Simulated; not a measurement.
# Br2Rb2F8, a composed functional: a self-consistent calculation at fixed positions

Program: an electronic-structure code (development build), plane waves with its own PAW datasets. The cell is strained, with displaced atoms. It was generated, and needn't be a real material.

## Input

Lengths are in Å, energies in eV and positions fractional. Keys for the starting density, mixing and convergence are left out.

```yaml
crystal:
  lattice:
    - [-0.081755, 6.311308, -0.064395]
    - [6.411475, -0.081755, 0.067016]
    - [3.103867, 3.173384, -5.849116]
  atoms:
    - { symbol: Br, position: [0.479094, 0.999536, 0.001329] }
    - { symbol: Br, position: [0.979257, 0.538033, 0.962414] }
    - { symbol: Rb, position: [0.25375, 0.246446, 0.508905] }
    - { symbol: Rb, position: [0.745031, 0.70774, 0.517208] }
    - { symbol: F, position: [0.740522, 0.285731, 0.759901] }
    - { symbol: F, position: [0.247525, 0.473316, 0.767596] }
    - { symbol: F, position: [0.459626, 0.938625, 0.772683] }
    - { symbol: F, position: [0.977433, 0.780442, 0.764524] }
    - { symbol: F, position: [0.727834, 0.499027, 0.249542] }
    - { symbol: F, position: [0.247477, 0.717871, 0.248921] }
    - { symbol: F, position: [0.042124, 0.231297, 0.231748] }
    - { symbol: F, position: [0.534621, 0.037125, 0.21343] }
kpoints:
  mp_grid: { grid: [3, 3, 3], shift: [0.0, 0.5, 0.5] }
magnetization:
  spin_polarized: false
scf:
  occupations: { method: fermi_dirac }
  lower_state_search: "off"
hamiltonian:
  pseudopotentials: { kind: paw }
  xc: { exchange: { pbe: 0.89, slater: 0.11 }, correlation: pbesol }
basis:
  ecutwfc: 420
```

## Result

- Free energy: -18523.2915 eV per cell, -1543.6076 eV per atom (its zero depends on the PAW datasets)
- Energy extrapolated to zero smearing: -18523.2915 eV per cell
- Valence electrons: 88
- k-points at the start of the run: 14
- Spin: not polarised

Electrons near each atom are the smooth valence density's integral over a sphere (radii in Å: Br 1.40, Rb 1.40, F 0.96). The spheres may overlap, only waves up to 11 Å⁻¹ are summed, and the values aren't ionic charges.

| Atom | Electrons |
|---|---|
| Br 1 | 6.64 |
| Br 2 | 7.15 |
| Rb 3 | 7.46 |
| Rb 4 | 7.47 |
| F 5 | 6.66 |
| F 6 | 6.68 |
| F 7 | 6.67 |
| F 8 | 6.81 |
| F 9 | 6.67 |
| F 10 | 6.67 |
| F 11 | 6.60 |
| F 12 | 6.68 |

Long-wave Fourier components of the smooth valence density, as its integral over the cell times exp(-iG·r), in electrons:

| h k l | d, Å | Re | Im |
|---|---|---|---|
| 0 0 1 | 5.849 | 1.27 | 2.13 |
| 0 1 0 | 5.670 | -2.84 | 0.44 |
| 1 0 1 | 5.599 | -1.09 | 1.13 |
| 0 1 1 | 5.573 | 0.00 | -0.29 |
| 1 0 0 | 5.507 | -1.38 | -1.11 |
| 1 -1 0 | 4.554 | -14.9 | -3.54 |
| 1 1 1 | 4.440 | -14.3 | 0.03 |
| 1 -1 1 | 3.645 | -17.1 | 0.48 |
| 1 -1 -1 | 3.544 | -19.9 | 0.66 |
| 1 1 0 | 3.537 | -15.7 | -2.41 |
| 1 1 2 | 3.536 | -19.3 | 1.38 |
| 0 1 -1 | 3.362 | 5.75 | 0.93 |
| 1 0 2 | 3.346 | 0.97 | 2.88 |
| 0 1 2 | 3.301 | -1.27 | -2.81 |

This state isn't known to be the ground state.
